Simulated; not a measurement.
# Ru8Mo4, PBE with spin-orbit coupling: a self-consistent calculation at fixed positions

Program: an electronic-structure code (development build), plane waves with its own PAW datasets. The cell is a known structure type with other elements put in, at an estimated volume. It was generated, and needn't be a real material.

## Input

Lengths are in Å, energies in eV and positions fractional. Keys for the starting density, mixing and convergence are left out.

```yaml
crystal:
  lattice:
    - [4.800367, 0.0, 0.0]
    - [0.0, 8.489857, 0.0]
    - [0.0, 0.0, 6.2278]
  atoms:
    - { symbol: Ru, position: [0.25, 0.418, 0.671] }
    - { symbol: Ru, position: [0.25, 0.082, 0.171] }
    - { symbol: Ru, position: [0.75, 0.582, 0.329] }
    - { symbol: Ru, position: [0.75, 0.918, 0.829] }
    - { symbol: Mo, position: [0.25, 0.416, 0.224] }
    - { symbol: Mo, position: [0.25, 0.084, 0.724] }
    - { symbol: Mo, position: [0.75, 0.584, 0.776] }
    - { symbol: Mo, position: [0.75, 0.916, 0.276] }
    - { symbol: Ru, position: [0.25, 0.707, 0.991] }
    - { symbol: Ru, position: [0.25, 0.793, 0.491] }
    - { symbol: Ru, position: [0.75, 0.293, 0.009] }
    - { symbol: Ru, position: [0.75, 0.207, 0.509] }
kpoints:
  mp_grid: { grid: [4, 2, 3], shift: [0.5, 0.0, 0.5] }
magnetization:
  noncollinear: true
  spin_orbit: true
scf:
  occupations: { method: fermi_dirac, width: 0.0616 }
hamiltonian:
  pseudopotentials: { kind: paw_fr }
  xc: pbe
basis:
  ecutwfc: 420
```

## Result

- Free energy: -66855.5937 eV per cell, -5571.2995 eV per atom (its zero depends on the PAW datasets)
- Energy extrapolated to zero smearing: -66855.5039 eV per cell
- Valence electrons: 184
- k-points at the start of the run: 8
- Spin: spinor wavefunctions, with every site's spin moment under 0.01 μB

Electrons near each atom are the smooth valence density's integral over a sphere (radii in Å: Ru 1.40, Mo 1.40). The spheres may overlap, only waves up to 11 Å⁻¹ are summed, and the values aren't ionic charges.

| Atom | Electrons |
|---|---|
| Ru 1 | 14.71 |
| Ru 2 | 14.71 |
| Ru 3 | 14.71 |
| Ru 4 | 14.71 |
| Mo 5 | 12.18 |
| Mo 6 | 12.18 |
| Mo 7 | 12.18 |
| Mo 8 | 12.18 |
| Ru 9 | 14.62 |
| Ru 10 | 14.62 |
| Ru 11 | 14.62 |
| Ru 12 | 14.62 |

Long-wave Fourier components of the smooth valence density, as its integral over the cell times exp(-iG·r), in electrons:

| h k l | d, Å | Re | Im |
|---|---|---|---|
| 0 1 1 | 5.022 | 1.58 | 0.00 |
| 0 1 -1 | 5.022 | 1.58 | 0.00 |
| 0 2 0 | 4.245 | 3.11 | 0.00 |
| 1 1 0 | 4.179 | 2.71 | 0.00 |
| 1 -1 0 | 4.179 | -2.71 | 0.00 |
| 0 2 1 | 3.508 | -1.37 | 0.00 |
| 0 2 -1 | 3.508 | 1.37 | 0.00 |
| 1 1 1 | 3.470 | -4.02 | 0.00 |
| 1 1 -1 | 3.470 | 4.02 | 0.00 |
| 1 -1 1 | 3.470 | -4.02 | 0.00 |
| 1 -1 -1 | 3.470 | 4.02 | 0.00 |
| 0 0 2 | 3.114 | -12.1 | 0.00 |
| 0 1 2 | 2.924 | -24.4 | 0.00 |
| 0 1 -2 | 2.924 | 24.4 | 0.00 |

This state isn't known to be the ground state.
